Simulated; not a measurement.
# Pt3, PBE: a self-consistent calculation at fixed positions

Program: an electronic-structure code (development build), plane waves with its own PAW datasets. The cell is a crystal's, with a point defect. It was generated, and needn't be a real material.

## Input

Lengths are in Å, energies in eV and positions fractional. Keys for the starting density, mixing and convergence are left out.

```yaml
crystal:
  lattice:
    - [4.13667, 0.014323, -0.128016]
    - [0.014323, 4.233207, 0.10562]
    - [-0.128016, 0.10562, 4.260429]
  atoms:
    - { symbol: Pt, position: [0.950708, 0.463897, 0.471498] }
    - { symbol: Pt, position: [0.542583, 0.013171, 0.452473] }
    - { symbol: Pt, position: [0.501311, 0.542117, 0.015244] }
kpoints:
  mp_grid: { grid: [4, 4, 4], shift: [0.5, 0.5, 0.0] }
magnetization:
  spin_polarized: false
scf:
  occupations: { method: cold, width: 0.234 }
  lower_state_search: "off"
hamiltonian:
  pseudopotentials: { kind: paw }
  xc: pbe
basis:
  ecutwfc: 420
```

## Result

- Free energy: -37565.9645 eV per cell, -12521.9882 eV per atom (its zero depends on the PAW datasets)
- Energy extrapolated to zero smearing: -37565.9778 eV per cell
- Valence electrons: 54
- k-points at the start of the run: 32
- Spin: not polarised

Electrons near each atom are the smooth valence density's integral over a sphere (radii in Å: Pt 1.40). The spheres may overlap, only waves up to 11 Å⁻¹ are summed, and the values aren't ionic charges.

| Atom | Electrons |
|---|---|
| Pt 1 | 16.68 |
| Pt 2 | 16.65 |
| Pt 3 | 16.61 |

Long-wave Fourier components of the smooth valence density, as its integral over the cell times exp(-iG·r), in electrons:

| h k l | d, Å | Re | Im |
|---|---|---|---|
| 0 0 1 | 4.250 | -12.9 | -7.83 |
| 0 1 0 | 4.229 | -12.9 | -0.65 |
| 1 0 0 | 4.131 | -13.7 | 7.87 |
| 0 1 1 | 3.076 | -10.9 | 5.94 |
| 1 0 -1 | 3.057 | -12.5 | -8.35 |
| 1 1 0 | 2.969 | -8.90 | -4.71 |
| 1 -1 0 | 2.942 | -10.7 | 3.70 |
| 0 1 -1 | 2.926 | -9.60 | 6.15 |
| 1 0 1 | 2.876 | -9.04 | -3.48 |
| 1 -1 -1 | 2.513 | 25.1 | -1.92 |
| 1 1 -1 | 2.444 | 23.4 | -3.71 |
| 1 1 1 | 2.424 | 22.9 | 2.08 |
| 1 -1 1 | 2.335 | 23.9 | 4.31 |
| 0 0 2 | 2.125 | 19.4 | 5.01 |

This state isn't known to be the ground state.
